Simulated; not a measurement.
# CdCl2, a composed functional: a self-consistent calculation at fixed positions

Program: an electronic-structure code (development build), plane waves with its own PAW datasets. The cell is strained, with displaced atoms. It was generated, and needn't be a real material.

## Input

Lengths are in Å, energies in eV and positions fractional. Keys for the starting density, mixing and convergence are left out.

```yaml
crystal:
  lattice:
    - [1.161248, -3.631103, 0.09051]
    - [-0.057749, 2.069742, -3.312216]
    - [6.425404, 0.115385, 0.181079]
  atoms:
    - { symbol: Cd, position: [0.959046, 0.985838, 0.045343] }
    - { symbol: Cl, position: [0.451028, 0.698902, 0.718283] }
    - { symbol: Cl, position: [0.54826, 0.273215, 0.191019] }
kpoints:
  mp_grid: { grid: [6, 6, 3], shift: [0.0, 0.0, 0.5] }
magnetization:
  spin_polarized: false
scf:
  occupations: { method: fermi_dirac }
  lower_state_search: "off"
hamiltonian:
  pseudopotentials: { kind: paw }
  xc: { exchange: r2scan, correlation: pbesol }
basis:
  ecutwfc: 500
```

## Result

- Free energy: -10453.2719 eV per cell, -3484.4240 eV per atom (its zero depends on the PAW datasets)
- Energy extrapolated to zero smearing: -10453.2719 eV per cell
- Valence electrons: 34
- k-points at the start of the run: 56
- Spin: not polarised

Electrons near each atom are the smooth valence density's integral over a sphere (radii in Å: Cd 1.40, Cl 1.28). The spheres may overlap, only waves up to 11 Å⁻¹ are summed, and the values aren't ionic charges.

| Atom | Electrons |
|---|---|
| Cd 1 | 18.71 |
| Cl 2 | 6.18 |
| Cl 3 | 6.42 |

Long-wave Fourier components of the smooth valence density, as its integral over the cell times exp(-iG·r), in electrons:

| h k l | d, Å | Re | Im |
|---|---|---|---|
| 0 0 1 | 6.085 | 17.9 | -4.45 |
| 1 -1 0 | 3.310 | 13.4 | 2.44 |
| 0 1 0 | 3.276 | 12.3 | 1.10 |
| 1 -1 1 | 3.178 | 6.32 | -3.14 |
| 1 0 1 | 3.177 | 15.5 | 0.08 |
| 0 1 1 | 3.087 | 6.63 | -5.33 |
| 1 0 0 | 3.064 | 6.26 | 3.46 |
| 0 0 2 | 3.043 | 5.50 | -11.2 |
| 0 1 -1 | 2.718 | 17.3 | 3.52 |
| 1 -1 -1 | 2.696 | 16.7 | 3.41 |
| 1 0 2 | 2.621 | 16.3 | -0.80 |
| 1 -1 2 | 2.494 | 10.2 | -4.86 |
| 1 0 -1 | 2.440 | 7.96 | 6.47 |
| 0 1 2 | 2.420 | 10.2 | -5.17 |

This state isn't known to be the ground state.
